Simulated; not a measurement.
# Sr2CuMoO6, PBE: a self-consistent calculation at fixed positions

Program: an electronic-structure code (development build), plane waves with its own PAW datasets. The cell is a known structure type with other elements put in, at an estimated volume. It was generated, and needn't be a real material.

## Input

Lengths are in Å, energies in eV and positions fractional. Keys for the starting density, mixing and convergence are left out.

```yaml
crystal:
  lattice:
    - [0.0, 5.424397, 0.0]
    - [5.424397, 0.0, 0.0]
    - [2.712198, 2.712198, -4.209654]
  atoms:
    - { symbol: Sr, position: [0.75, 0.25, 0.5] }
    - { symbol: Sr, position: [0.25, 0.75, 0.5] }
    - { symbol: Cu, position: [0.0, 0.0, 0.0] }
    - { symbol: Mo, position: [0.5, 0.5, 0.0] }
    - { symbol: O, position: [0.238, 0.272, 0.0] }
    - { symbol: O, position: [0.272, 0.762, 0.0] }
    - { symbol: O, position: [0.762, 0.728, 0.0] }
    - { symbol: O, position: [0.728, 0.238, 0.0] }
    - { symbol: O, position: [0.28, 0.28, 0.44] }
    - { symbol: O, position: [0.72, 0.72, 0.56] }
kpoints:
  mp_grid: { grid: [4, 4, 4], shift: [0.0, 0.0, 0.0] }
magnetization:
  spin_polarized: false
scf:
  occupations: { method: fermi_dirac }
  lower_state_search: "off"
hamiltonian:
  pseudopotentials: { kind: paw }
  xc: pbe
basis:
  ecutwfc: 420
```

## Result

- Free energy: -22080.3961 eV per cell, -2208.0396 eV per atom (its zero depends on the PAW datasets)
- Energy extrapolated to zero smearing: -22080.3470 eV per cell
- Valence electrons: 89
- k-points at the start of the run: 14
- Spin: not polarised

Electrons near each atom are the smooth valence density's integral over a sphere (radii in Å: Sr 1.40, Cu 1.40, Mo 1.40, O 0.95). The spheres may overlap, only waves up to 11 Å⁻¹ are summed, and the values aren't ionic charges.

| Atom | Electrons |
|---|---|
| Sr 1 | 7.99 |
| Sr 2 | 7.99 |
| Cu 3 | 19.03 |
| Mo 4 | 14.30 |
| O 5 | 5.75 |
| O 6 | 5.75 |
| O 7 | 5.75 |
| O 8 | 5.75 |
| O 9 | 5.76 |
| O 10 | 5.76 |

Long-wave Fourier components of the smooth valence density, as its integral over the cell times exp(-iG·r), in electrons:

| h k l | d, Å | Re | Im |
|---|---|---|---|
| 0 1 0 | 4.560 | 3.65 | 0.00 |
| 0 1 1 | 4.560 | 3.65 | 0.00 |
| 1 0 0 | 4.560 | 3.65 | 0.00 |
| 1 0 1 | 4.560 | 3.65 | 0.00 |
| 0 0 1 | 4.210 | 24.5 | 0.00 |
| 1 1 1 | 3.836 | 23.2 | 0.00 |
| 1 -1 0 | 3.836 | 23.2 | 0.00 |
| 1 1 0 | 2.835 | 21.5 | 0.00 |
| 1 1 2 | 2.835 | 21.5 | 0.00 |
| 1 -1 1 | 2.835 | 21.5 | 0.00 |
| 1 -1 -1 | 2.835 | 21.5 | 0.00 |
| 0 2 1 | 2.712 | 20.7 | 0.00 |
| 2 0 1 | 2.712 | 20.7 | 0.00 |
| 0 1 2 | 2.493 | 10.8 | 0.00 |

This state isn't known to be the ground state.
